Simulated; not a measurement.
# Si4Se8K2LiAlF6, r2SCAN: a self-consistent calculation at fixed positions

Program: an electronic-structure code (development build), plane waves with its own PAW datasets. The cell is a stack of two films. It was generated, and needn't be a real material.

## Input

Lengths are in Å, energies in eV and positions fractional. Keys for the starting density, mixing and convergence are left out.

```yaml
crystal:
  lattice:
    - [5.613394, -0.012437, 0.032065]
    - [2.818147, -5.188032, 0.007958]
    - [0.088882, 0.024311, 15.553461]
  atoms:
    - { symbol: Si, position: [0.310009, 0.221569, 0.182137] }
    - { symbol: Si, position: [0.066622, 0.776797, 0.548614] }
    - { symbol: Si, position: [0.853385, 0.209614, 0.178167] }
    - { symbol: Si, position: [0.531015, 0.7775, 0.541387] }
    - { symbol: Se, position: [0.095247, 0.190095, 0.294225] }
    - { symbol: Se, position: [0.80736, 0.729143, 0.666881] }
    - { symbol: Se, position: [0.045447, 0.273186, 0.061917] }
    - { symbol: Se, position: [0.803612, 0.842537, 0.420727] }
    - { symbol: Se, position: [0.716108, 0.936176, 0.154213] }
    - { symbol: Se, position: [0.428228, 0.529454, 0.504556] }
    - { symbol: Se, position: [0.38506, 0.532835, 0.205975] }
    - { symbol: Se, position: [0.123532, 0.107796, 0.56541] }
    - { symbol: K, position: [0.232767, 0.722688, 0.767499] }
    - { symbol: K, position: [0.844528, 0.413412, 0.89511] }
    - { symbol: Li, position: [0.549928, 0.054908, 0.821898] }
    - { symbol: Al, position: [0.234546, 0.719106, 0.947858] }
    - { symbol: F, position: [0.712832, 0.711113, 0.757023] }
    - { symbol: F, position: [0.392672, 0.863428, 0.899602] }
    - { symbol: F, position: [0.385171, 0.420987, 0.89959] }
    - { symbol: F, position: [0.753198, 0.233929, 0.775049] }
    - { symbol: F, position: [0.177515, 0.280853, 0.772294] }
    - { symbol: F, position: [0.897027, 0.908425, 0.902323] }
kpoints:
  mp_grid: { grid: [4, 4, 2], shift: [0.5, 0.0, 0.0] }
magnetization:
  spin_polarized: false
scf:
  occupations: { method: fermi_dirac, width: 0.014 }
  lower_state_search: "off"
hamiltonian:
  pseudopotentials: { kind: paw }
  xc: r2scan
basis:
  ecutwfc: 500
```

## Result

- Free energy: -55074.9326 eV per cell, -2503.4060 eV per atom (its zero depends on the PAW datasets)
- Energy extrapolated to zero smearing: -55074.9272 eV per cell
- Valence electrons: 210
- k-points at the start of the run: 16
- Spin: not polarised

Electrons near each atom are the smooth valence density's integral over a sphere (radii in Å: Si 1.40, Se 1.40, K 1.40, Li 1.40, Al 1.40, F 0.96). The spheres may overlap, only waves up to 11 Å⁻¹ are summed, and the values aren't ionic charges.

| Atom | Electrons |
|---|---|
| Si 1 | 4.29 |
| Si 2 | 4.30 |
| Si 3 | 3.95 |
| Si 4 | 4.25 |
| Se 5 | 15.24 |
| Se 6 | 16.80 |
| Se 7 | 15.24 |
| Se 8 | 14.99 |
| Se 9 | 15.45 |
| Se 10 | 15.80 |
| Se 11 | 15.27 |
| Se 12 | 15.34 |
| K 13 | 7.90 |
| K 14 | 7.97 |
| Li 15 | 3.14 |
| Al 16 | 3.86 |
| F 17 | 7.06 |
| F 18 | 6.82 |
| F 19 | 6.78 |
| F 20 | 6.72 |
| F 21 | 6.71 |
| F 22 | 6.75 |

Long-wave Fourier components of the smooth valence density, as its integral over the cell times exp(-iG·r), in electrons:

| h k l | d, Å | Re | Im |
|---|---|---|---|
| 0 0 1 | 15.553 | -1.48 | 9.45 |
| 0 0 2 | 7.776 | -12.3 | -8.11 |
| 0 0 3 | 5.184 | -40.8 | 8.79 |
| 0 1 0 | 5.182 | 3.71 | 3.08 |
| 1 1 0 | 4.945 | -6.48 | -5.92 |
| 1 0 0 | 4.926 | 17.8 | 2.74 |
| 0 1 -1 | 4.921 | 15.7 | -15.4 |
| 0 1 1 | 4.911 | -22.0 | -27.8 |
| 1 1 1 | 4.724 | 4.73 | -5.53 |
| 1 0 1 | 4.712 | -7.68 | 2.30 |
| 1 1 -1 | 4.701 | -9.85 | 2.12 |
| 1 0 -1 | 4.681 | 9.22 | -0.68 |
| 0 1 -2 | 4.318 | 3.07 | 3.57 |
| 0 1 2 | 4.306 | 0.52 | -0.10 |

This state isn't known to be the ground state.
